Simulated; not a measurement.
# Zn5As4, r2SCAN with spin-orbit coupling: a self-consistent calculation at fixed positions

Program: an electronic-structure code (development build), plane waves with its own PAW datasets. The cell is a crystal's, with a point defect. It was generated, and needn't be a real material.

## Input

Lengths are in Å, energies in eV and positions fractional. Keys for the starting density, mixing and convergence are left out.

```yaml
crystal:
  lattice:
    - [5.875443, -0.017857, 0.010431]
    - [-0.017857, 5.810169, 0.007847]
    - [0.010431, 0.007847, 5.856022]
  atoms:
    - { symbol: Zn, position: [0.009537, 0.47475, 0.49386] }
    - { symbol: Zn, position: [0.968829, 0.472627, 0.985141] }
    - { symbol: Zn, position: [0.486864, 0.020016, 0.473421] }
    - { symbol: Zn, position: [0.473934, 0.026593, 0.001027] }
    - { symbol: Zn, position: [0.493797, 0.541248, 0.040415] }
    - { symbol: As, position: [0.236644, 0.204654, 0.254966] }
    - { symbol: As, position: [0.257689, 0.763998, 0.757738] }
    - { symbol: As, position: [0.787528, 0.748174, 0.231244] }
    - { symbol: As, position: [0.752643, 0.27707, 0.758396] }
kpoints:
  mp_grid: { grid: [3, 3, 3], shift: [0.5, 0.5, 0.0] }
magnetization:
  noncollinear: true
  spin_orbit: true
scf:
  occupations: { method: fermi_dirac }
hamiltonian:
  pseudopotentials: { kind: paw_fr }
  xc: r2scan
basis:
  ecutwfc: 500
```

## Result

- Free energy: -36062.0373 eV per cell, -4006.8930 eV per atom (its zero depends on the PAW datasets)
- Energy extrapolated to zero smearing: -36061.9486 eV per cell
- Valence electrons: 120
- k-points at the start of the run: 14
- Spin: spinor wavefunctions, with every site's spin moment under 0.01 μB

Electrons near each atom are the smooth valence density's integral over a sphere (radii in Å: Zn 1.40, As 1.40). The spheres may overlap, only waves up to 11 Å⁻¹ are summed, and the values aren't ionic charges.

| Atom | Electrons |
|---|---|
| Zn 1 | 11.20 |
| Zn 2 | 11.49 |
| Zn 3 | 11.27 |
| Zn 4 | 11.37 |
| Zn 5 | 11.27 |
| As 6 | 14.29 |
| As 7 | 14.05 |
| As 8 | 14.08 |
| As 9 | 14.26 |

Long-wave Fourier components of the smooth valence density, as its integral over the cell times exp(-iG·r), in electrons:

| h k l | d, Å | Re | Im |
|---|---|---|---|
| 1 0 0 | 5.875 | -6.92 | -1.88 |
| 0 0 1 | 5.856 | 13.0 | -3.88 |
| 0 1 0 | 5.810 | -7.76 | -3.20 |
| 1 0 1 | 4.155 | -10.2 | 3.58 |
| 1 -1 0 | 4.144 | -28.7 | -8.12 |
| 1 0 -1 | 4.140 | -8.44 | 2.61 |
| 0 1 1 | 4.130 | -8.29 | -0.43 |
| 0 1 -1 | 4.119 | -9.82 | 7.62 |
| 1 1 0 | 4.119 | -27.6 | -11.7 |
| 1 -1 1 | 3.384 | 5.69 | -44.7 |
| 1 -1 -1 | 3.382 | 10.4 | 42.7 |
| 1 1 1 | 3.376 | 10.9 | 36.5 |
| 1 1 -1 | 3.362 | 7.20 | -45.1 |
| 2 0 0 | 2.938 | 1.89 | 11.2 |

This state isn't known to be the ground state.
